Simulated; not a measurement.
# Cl8Li2, r2SCAN: a self-consistent calculation at fixed positions

Program: an electronic-structure code (development build), plane waves with its own PAW datasets. The cell is a known structure type with other elements put in, at an estimated volume. It was generated, and needn't be a real material.

## Input

Lengths are in Å, energies in eV and positions fractional. Keys for the starting density, mixing and convergence are left out.

```yaml
crystal:
  lattice:
    - [-4.07329, 4.07329, 3.637613]
    - [4.07329, -4.07329, 3.637613]
    - [4.07329, 4.07329, -3.637613]
  atoms:
    - { symbol: Cl, position: [0.352, 0.795, 0.557] }
    - { symbol: Cl, position: [0.795, 0.738, 0.443] }
    - { symbol: Cl, position: [0.738, 0.795, 0.943] }
    - { symbol: Cl, position: [0.795, 0.352, 0.057] }
    - { symbol: Cl, position: [0.648, 0.205, 0.443] }
    - { symbol: Cl, position: [0.205, 0.648, 0.943] }
    - { symbol: Cl, position: [0.262, 0.205, 0.057] }
    - { symbol: Cl, position: [0.205, 0.262, 0.557] }
    - { symbol: Li, position: [0.125, 0.875, 0.25] }
    - { symbol: Li, position: [0.875, 0.125, 0.75] }
kpoints:
  mp_grid: { grid: [4, 4, 3], shift: [0.5, 0.5, 0.0] }
magnetization:
  spin_polarized: false
scf:
  occupations: { method: fermi_dirac, width: 0.0148 }
  lower_state_search: "off"
hamiltonian:
  pseudopotentials: { kind: paw }
  xc: r2scan
total_charge: 2
basis:
  ecutwfc: 500
```

## Result

- Free energy: -9080.1057 eV per cell, -908.0106 eV per atom (its zero depends on the PAW datasets)
- Energy extrapolated to zero smearing: -9080.0964 eV per cell
- Valence electrons: 60
- k-points at the start of the run: 16
- Spin: not polarised

Electrons near each atom are the smooth valence density's integral over a sphere (radii in Å: Cl 1.28, Li 1.40). The spheres may overlap, only waves up to 11 Å⁻¹ are summed, and the values aren't ionic charges.

| Atom | Electrons |
|---|---|
| Cl 1 | 5.78 |
| Cl 2 | 5.78 |
| Cl 3 | 5.78 |
| Cl 4 | 5.78 |
| Cl 5 | 5.78 |
| Cl 6 | 5.78 |
| Cl 7 | 5.78 |
| Cl 8 | 5.78 |
| Li 9 | 2.49 |
| Li 10 | 2.49 |

Long-wave Fourier components of the smooth valence density, as its integral over the cell times exp(-iG·r), in electrons:

| h k l | d, Å | Re | Im |
|---|---|---|---|
| 0 1 0 | 5.426 | 2.01 | 0.00 |
| 0 1 -1 | 5.426 | -2.01 | 0.00 |
| 1 0 0 | 5.426 | 2.01 | 0.00 |
| 1 0 -1 | 5.426 | 2.01 | 0.00 |
| 1 -1 -1 | 4.073 | 8.54 | 0.00 |
| 1 -1 1 | 4.073 | -8.54 | 0.00 |
| 0 1 1 | 3.258 | -5.48 | 0.00 |
| 1 -2 0 | 3.258 | 5.48 | 0.00 |
| 1 -2 1 | 3.258 | 5.47 | 0.00 |
| 2 -1 -1 | 3.258 | -5.47 | 0.00 |
| 0 1 -2 | 3.258 | 5.48 | 0.00 |
| 1 0 1 | 3.258 | 5.48 | 0.00 |
| 1 0 -2 | 3.258 | 5.48 | 0.00 |
| 2 -1 0 | 3.258 | 5.48 | 0.00 |

This state isn't known to be the ground state.
